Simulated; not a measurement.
# C4Be2, PBE: a self-consistent calculation at fixed positions

Program: an electronic-structure code (development build), plane waves with its own PAW datasets. The cell is a known structure type with other elements put in, then strained and with its atoms displaced. It was generated, and needn't be a real material.

## Input

Lengths are in Å, energies in eV and positions fractional. Keys for the starting density, mixing and convergence are left out.

```yaml
crystal:
  lattice:
    - [-0.044892, 2.320265, -0.065626]
    - [3.192484, -1.220893, 0.069556]
    - [-0.552112, 1.302892, -4.72288]
  atoms:
    - { symbol: C, position: [0.562485, 0.755972, 0.589416] }
    - { symbol: C, position: [0.362611, 0.178887, 0.39925] }
    - { symbol: C, position: [0.183899, 0.289563, 0.994467] }
    - { symbol: C, position: [0.747962, 0.659733, 0.008501] }
    - { symbol: Be, position: [0.755113, 0.356487, 0.728979] }
    - { symbol: Be, position: [0.147873, 0.622818, 0.271802] }
kpoints:
  mp_grid: { grid: [8, 6, 4], shift: [0.5, 0.0, 0.5] }
magnetization:
  spin_polarized: false
scf:
  occupations: { method: fermi_dirac }
  lower_state_search: "off"
hamiltonian:
  pseudopotentials: { kind: paw }
  xc: pbe
basis:
  ecutwfc: 420
```

## Result

- Free energy: -1174.2142 eV per cell, -195.7024 eV per atom (its zero depends on the PAW datasets)
- Energy extrapolated to zero smearing: -1174.1907 eV per cell
- Valence electrons: 20
- k-points at the start of the run: 96
- Spin: not polarised

Electrons near each atom are the smooth valence density's integral over a sphere (radii in Å: C 1.06, Be 1.31). The spheres may overlap, only waves up to 11 Å⁻¹ are summed, and the values aren't ionic charges.

| Atom | Electrons |
|---|---|
| C 1 | 3.78 |
| C 2 | 3.74 |
| C 3 | 4.37 |
| C 4 | 4.41 |
| Be 5 | 4.69 |
| Be 6 | 4.77 |

Long-wave Fourier components of the smooth valence density, as its integral over the cell times exp(-iG·r), in electrons:

| h k l | d, Å | Re | Im |
|---|---|---|---|
| 0 0 1 | 4.678 | 0.84 | -0.24 |
| 0 1 0 | 3.145 | -1.75 | -0.09 |
| 0 1 -1 | 2.771 | -1.17 | -0.12 |
| 0 1 1 | 2.474 | -3.26 | -0.82 |
| 0 0 2 | 2.339 | 3.68 | 0.04 |
| 1 -1 1 | 2.185 | 0.33 | 0.03 |
| 1 0 1 | 2.102 | 1.15 | 0.26 |
| 1 -1 0 | 2.094 | 2.95 | 0.04 |
| 1 0 0 | 2.092 | -1.46 | -0.35 |
| 0 1 -2 | 1.997 | -2.95 | -0.48 |
| 1 -1 2 | 1.883 | 3.84 | 0.30 |
| 1 0 2 | 1.780 | 0.89 | 0.24 |
| 0 1 2 | 1.776 | 1.11 | 0.38 |
| 1 0 -1 | 1.762 | 1.87 | 0.40 |

This state isn't known to be the ground state.
